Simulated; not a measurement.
# AsRhMn, PBE: a self-consistent calculation at fixed positions

Program: an electronic-structure code (development build), plane waves with its own PAW datasets. The cell is a known structure type with other elements put in, then strained and with its atoms displaced. It was generated, and needn't be a real material.

## Input

Lengths are in Å, energies in eV and positions fractional. Keys for the starting density, mixing and convergence are left out.

```yaml
crystal:
  lattice:
    - [0.074327, 2.943557, 2.941316]
    - [3.017169, 0.019603, 2.99604]
    - [2.981445, 2.962558, 0.055326]
  atoms:
    - { symbol: As, position: [0.016416, 0.972988, 0.003058] }
    - { symbol: Rh, position: [0.287297, 0.26289, 0.254454] }
    - { symbol: Mn, position: [0.527694, 0.498935, 0.47893] }
kpoints:
  mp_grid: { grid: [5, 5, 5], shift: [0.5, 0.0, 0.5] }
magnetization:
  spin_polarized: false
scf:
  occupations: { method: fermi_dirac }
  lower_state_search: "off"
hamiltonian:
  pseudopotentials: { kind: paw }
  xc: pbe
basis:
  ecutwfc: 420
```

## Result

- Free energy: -15157.0999 eV per cell, -5052.3666 eV per atom (its zero depends on the PAW datasets)
- Energy extrapolated to zero smearing: -15156.9822 eV per cell
- Valence electrons: 47
- k-points at the start of the run: 63
- Spin: not polarised

Electrons near each atom are the smooth valence density's integral over a sphere (radii in Å: As 1.40, Rh 1.40, Mn 1.40). The spheres may overlap, only waves up to 11 Å⁻¹ are summed, and the values aren't ionic charges.

| Atom | Electrons |
|---|---|
| As 1 | 14.19 |
| Rh 2 | 16.52 |
| Mn 3 | 14.40 |

Long-wave Fourier components of the smooth valence density, as the integral over the cell of the density times exp(-iG·r), in electrons:

| h k l | d, Å | Re | Im |
|---|---|---|---|
| 1 1 1 | 3.462 | 3.68 | 12.1 |
| 0 1 0 | 3.432 | -1.47 | -10.0 |
| 0 0 1 | 3.377 | -0.58 | -13.4 |
| 1 0 0 | 3.348 | -2.96 | -10.5 |
| 0 1 1 | 2.960 | 9.50 | 4.08 |
| 1 0 1 | 2.943 | 9.90 | 1.11 |
| 1 1 0 | 2.939 | 9.97 | 2.22 |
| 1 2 1 | 2.126 | 22.0 | -1.59 |
| 1 1 2 | 2.101 | 22.0 | -1.61 |
| 0 1 -1 | 2.080 | 22.0 | 0.03 |
| 2 1 1 | 2.080 | 20.9 | -5.87 |
| 1 -1 0 | 2.074 | 21.7 | -4.45 |
| 1 0 -1 | 2.048 | 21.3 | -4.34 |
| 1 2 2 | 1.808 | -2.88 | -4.40 |

This state isn't known to be the ground state. Spin polarisation was switched off, and a magnetic state may lie much lower.
